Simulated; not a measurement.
# Ga8Cl8Te7, PBE: a self-consistent calculation at fixed positions

Program: an electronic-structure code (development build), plane waves with its own PAW datasets. The cell is a crystal's, with a point defect. It was generated, and needn't be a real material.

## Input

Lengths are in Å, energies in eV and positions fractional. Keys for the starting density, mixing and convergence are left out.

```yaml
crystal:
  lattice:
    - [5.937113, -0.127091, -0.180434]
    - [-0.314166, 14.412146, -0.113395]
    - [-0.25172, -0.063995, 8.110573]
  atoms:
    - { symbol: Ga, position: [0.018577, 0.305205, 0.984108] }
    - { symbol: Ga, position: [0.029514, 0.292468, 0.500031] }
    - { symbol: Ga, position: [0.960032, 0.691858, 0.007475] }
    - { symbol: Ga, position: [0.983631, 0.675923, 0.496918] }
    - { symbol: Ga, position: [0.509788, 0.188393, 0.252727] }
    - { symbol: Ga, position: [0.522496, 0.192933, 0.767988] }
    - { symbol: Ga, position: [0.474441, 0.809692, 0.236696] }
    - { symbol: Ga, position: [0.487079, 0.80771, 0.743181] }
    - { symbol: Cl, position: [0.274276, 0.426803, 0.998645] }
    - { symbol: Cl, position: [0.260036, 0.424716, 0.52528] }
    - { symbol: Cl, position: [0.725023, 0.570948, 0.984058] }
    - { symbol: Cl, position: [0.704337, 0.558048, 0.512092] }
    - { symbol: Cl, position: [0.742887, 0.069297, 0.242529] }
    - { symbol: Cl, position: [0.791711, 0.063048, 0.735659] }
    - { symbol: Cl, position: [0.276391, 0.919301, 0.250872] }
    - { symbol: Cl, position: [0.261466, 0.937783, 0.755096] }
    - { symbol: Te, position: [0.253207, 0.154756, 0.976963] }
    - { symbol: Te, position: [0.231105, 0.151992, 0.500285] }
    - { symbol: Te, position: [0.742989, 0.837852, 0.006102] }
    - { symbol: Te, position: [0.765062, 0.843979, 0.493616] }
    - { symbol: Te, position: [0.750355, 0.344514, 0.738753] }
    - { symbol: Te, position: [0.274813, 0.661366, 0.245195] }
    - { symbol: Te, position: [0.225051, 0.658813, 0.7516] }
kpoints:
  mp_grid: { grid: [3, 2, 3], shift: [0.5, 0.5, 0.5] }
magnetization:
  spin_polarized: false
scf:
  occupations: { method: fermi_dirac }
  lower_state_search: "off"
hamiltonian:
  pseudopotentials: { kind: paw }
  xc: pbe
total_charge: 1
basis:
  ecutwfc: 420
```

## Result

- Free energy: -87776.5186 eV per cell, -3816.3704 eV per atom (its zero depends on the PAW datasets)
- Energy extrapolated to zero smearing: -87776.4415 eV per cell
- Valence electrons: 271
- k-points at the start of the run: 9
- Spin: not polarised

Electrons near each atom are the smooth valence density's integral over a sphere (radii in Å: Ga 1.40, Cl 1.28, Te 1.40). The spheres may overlap, only waves up to 11 Å⁻¹ are summed, and the values aren't ionic charges.

| Atom | Electrons |
|---|---|
| Ga 1 | 11.94 |
| Ga 2 | 11.98 |
| Ga 3 | 12.16 |
| Ga 4 | 11.99 |
| Ga 5 | 11.85 |
| Ga 6 | 12.03 |
| Ga 7 | 12.59 |
| Ga 8 | 11.99 |
| Cl 9 | 6.15 |
| Cl 10 | 6.14 |
| Cl 11 | 6.21 |
| Cl 12 | 6.15 |
| Cl 13 | 6.16 |
| Cl 14 | 6.09 |
| Cl 15 | 6.35 |
| Cl 16 | 6.15 |
| Te 17 | 14.14 |
| Te 18 | 14.11 |
| Te 19 | 14.21 |
| Te 20 | 14.04 |
| Te 21 | 14.09 |
| Te 22 | 14.16 |
| Te 23 | 14.17 |

Long-wave Fourier components of the smooth valence density, as its integral over the cell times exp(-iG·r), in electrons:

| h k l | d, Å | Re | Im |
|---|---|---|---|
| 0 1 0 | 14.400 | 9.72 | 12.9 |
| 0 0 1 | 8.098 | 0.93 | 18.1 |
| 0 2 0 | 7.200 | -77.4 | -15.8 |
| 0 1 -1 | 7.113 | -16.6 | 12.0 |
| 0 1 1 | 7.006 | 17.1 | -7.13 |
| 1 0 0 | 5.924 | -2.39 | -13.4 |
| 1 -1 0 | 5.566 | -14.3 | 8.24 |
| 0 2 -1 | 5.429 | 6.89 | 3.94 |
| 1 1 0 | 5.396 | -40.4 | 2.20 |
| 0 2 1 | 5.334 | -13.7 | -2.52 |
| 1 0 -1 | 4.929 | 5.89 | -5.51 |
| 0 3 0 | 4.800 | -13.3 | 3.35 |
| 1 -1 -1 | 4.701 | -9.98 | 6.24 |
| 1 -2 0 | 4.677 | 37.1 | 10.8 |

This state isn't known to be the ground state.
